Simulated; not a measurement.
# CrO3K, LDA +U: a self-consistent calculation at fixed positions

Program: an electronic-structure code (development build), plane waves with its own PAW datasets. The cell is a known structure type with other elements put in, at an estimated volume. It was generated, and needn't be a real material.

## Input

Lengths are in Å, energies in eV and positions fractional. Keys for the starting density, mixing and convergence are left out.

```yaml
crystal:
  lattice:
    - [3.68533269, 0.0, 0.0]
    - [0.0, 3.68533269, 0.0]
    - [0.0, 0.0, 3.68533269]
  atoms:
    - { symbol: Cr, position: [0.0, 0.0, 0.0], spin: 3.0 }
    - { symbol: O, position: [0.5, 0.0, 0.0] }
    - { symbol: O, position: [0.0, 0.5, 0.0] }
    - { symbol: O, position: [0.0, 0.0, 0.5] }
    - { symbol: K, position: [0.5, 0.5, 0.5] }
kpoints:
  mp_grid: { grid: [5, 5, 5], shift: [0.0, 0.0, 0.0] }
magnetization:
  spin_polarized: true
scf:
  occupations: { method: fermi_dirac }
hamiltonian:
  pseudopotentials: { kind: paw }
  xc: lda
  hubbard:
    sites: [{ species: Cr, l: d, u_eff: 5.41 }]
    projectors: all-electron-ortho-atomic
basis:
  ecutwfc: 420
```

## Result

- Free energy: -6480.6526 eV per cell, -1296.1305 eV per atom (its zero depends on the PAW datasets)
- Energy extrapolated to zero smearing: -6480.6176 eV per cell
- Valence electrons: 41
- k-points at the start of the run: 10
- Spin: collinear
- Total spin moment of the cell: about 1.0 μB

Electrons near each atom are the smooth valence density's integral over a sphere (radii in Å: Cr 1.40, O 0.95, K 1.40). The spheres may overlap, only waves up to 11 Å⁻¹ are summed, and the values aren't ionic charges. The spin moments are the program's own, from other spheres that don't overlap.

| Atom | Electrons | Spin moment, μB |
|---|---|---|
| Cr 1 | 15.42 | 1.54 |
| O 2 | 5.70 | -0.27 |
| O 3 | 5.70 | -0.27 |
| O 4 | 5.70 | -0.27 |
| K 5 | 8.09 | -0.01 |

Eigenvalues of the Hubbard occupation matrices (spin up; spin down):

- Cr 1 3d: 0.42 0.42 0.78 0.78 0.78; 0.18 0.18 0.18 0.33 0.33

Long-wave Fourier components of the smooth valence density, as its integral over the cell times exp(-iG·r), in electrons:

| h k l | d, Å | Re | Im |
|---|---|---|---|
| 0 0 1 | 3.685 | 9.23 | 0.00 |
| 0 1 0 | 3.685 | 9.23 | 0.00 |
| 1 0 0 | 3.685 | 9.23 | 0.00 |
| 0 1 1 | 2.606 | 8.64 | 0.00 |
| 0 1 -1 | 2.606 | 8.64 | 0.00 |
| 1 0 1 | 2.606 | 8.64 | 0.00 |
| 1 0 -1 | 2.606 | 8.64 | 0.00 |
| 1 1 0 | 2.606 | 8.64 | 0.00 |
| 1 -1 0 | 2.606 | 8.64 | 0.00 |
| 1 1 1 | 2.128 | -6.10 | 0.00 |
| 1 1 -1 | 2.128 | -6.10 | 0.00 |
| 1 -1 1 | 2.128 | -6.10 | 0.00 |
| 1 -1 -1 | 2.128 | -6.10 | 0.00 |
| 0 0 2 | 1.843 | 16.4 | 0.00 |

This state isn't known to be the ground state.
